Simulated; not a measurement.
# Ca2Ni2Ga4, PBE: a self-consistent calculation at fixed positions

Program: an electronic-structure code (development build), plane waves with its own PAW datasets. The cell is strained, with displaced atoms. It was generated, and needn't be a real material.

## Input

Lengths are in Å, energies in eV and positions fractional. Keys for the starting density, mixing and convergence are left out.

```yaml
crystal:
  lattice:
    - [4.06168, -0.008288, -0.010556]
    - [2.041425, -5.21893, -0.024993]
    - [0.018103, -0.026476, -7.018552]
  atoms:
    - { symbol: Ca, position: [0.431559, 0.111436, 0.247609] }
    - { symbol: Ca, position: [0.601822, 0.874265, 0.769238] }
    - { symbol: Ni, position: [0.320485, 0.415885, 0.80265] }
    - { symbol: Ni, position: [0.706479, 0.548717, 0.245732] }
    - { symbol: Ga, position: [0.086339, 0.736683, 0.463938] }
    - { symbol: Ga, position: [0.839396, 0.319916, 0.921444] }
    - { symbol: Ga, position: [0.861079, 0.334571, 0.543063] }
    - { symbol: Ga, position: [0.220436, 0.696785, 0.024727] }
kpoints:
  mp_grid: { grid: [5, 4, 3], shift: [0.5, 0.0, 0.5] }
magnetization:
  spin_polarized: false
scf:
  occupations: { method: fermi_dirac }
  lower_state_search: "off"
hamiltonian:
  pseudopotentials: { kind: paw }
  xc: pbe
basis:
  ecutwfc: 420
```

## Result

- Free energy: -30447.6707 eV per cell, -3805.9588 eV per atom (its zero depends on the PAW datasets)
- Energy extrapolated to zero smearing: -30447.6022 eV per cell
- Valence electrons: 108
- k-points at the start of the run: 31
- Spin: not polarised

Electrons near each atom are the smooth valence density's integral over a sphere (radii in Å: Ca 1.40, Ni 1.38, Ga 1.40). The spheres may overlap, only waves up to 11 Å⁻¹ are summed, and the values aren't ionic charges.

| Atom | Electrons |
|---|---|
| Ca 1 | 8.48 |
| Ca 2 | 8.57 |
| Ni 3 | 18.01 |
| Ni 4 | 17.63 |
| Ga 5 | 11.93 |
| Ga 6 | 12.41 |
| Ga 7 | 12.04 |
| Ga 8 | 12.30 |

Long-wave Fourier components of the smooth valence density, as its integral over the cell times exp(-iG·r), in electrons:

| h k l | d, Å | Re | Im |
|---|---|---|---|
| 0 0 1 | 7.018 | 6.37 | 3.38 |
| 0 1 0 | 5.215 | -33.3 | -0.82 |
| 0 1 1 | 4.201 | 7.93 | -3.10 |
| 0 1 -1 | 4.171 | -18.8 | -0.74 |
| 1 1 0 | 3.790 | 7.50 | -3.24 |
| 1 0 0 | 3.780 | 0.67 | 3.24 |
| 0 0 2 | 3.509 | -6.56 | 14.1 |
| 1 1 1 | 3.345 | -12.1 | 2.37 |
| 1 0 1 | 3.331 | 0.98 | -7.22 |
| 1 0 -1 | 3.325 | -21.9 | -8.60 |
| 1 1 -1 | 3.324 | 20.7 | 1.83 |
| 0 1 2 | 2.922 | 9.47 | 0.01 |
| 0 1 -2 | 2.901 | -0.24 | 12.0 |
| 1 2 0 | 2.646 | -25.0 | 10.8 |

This state isn't known to be the ground state.
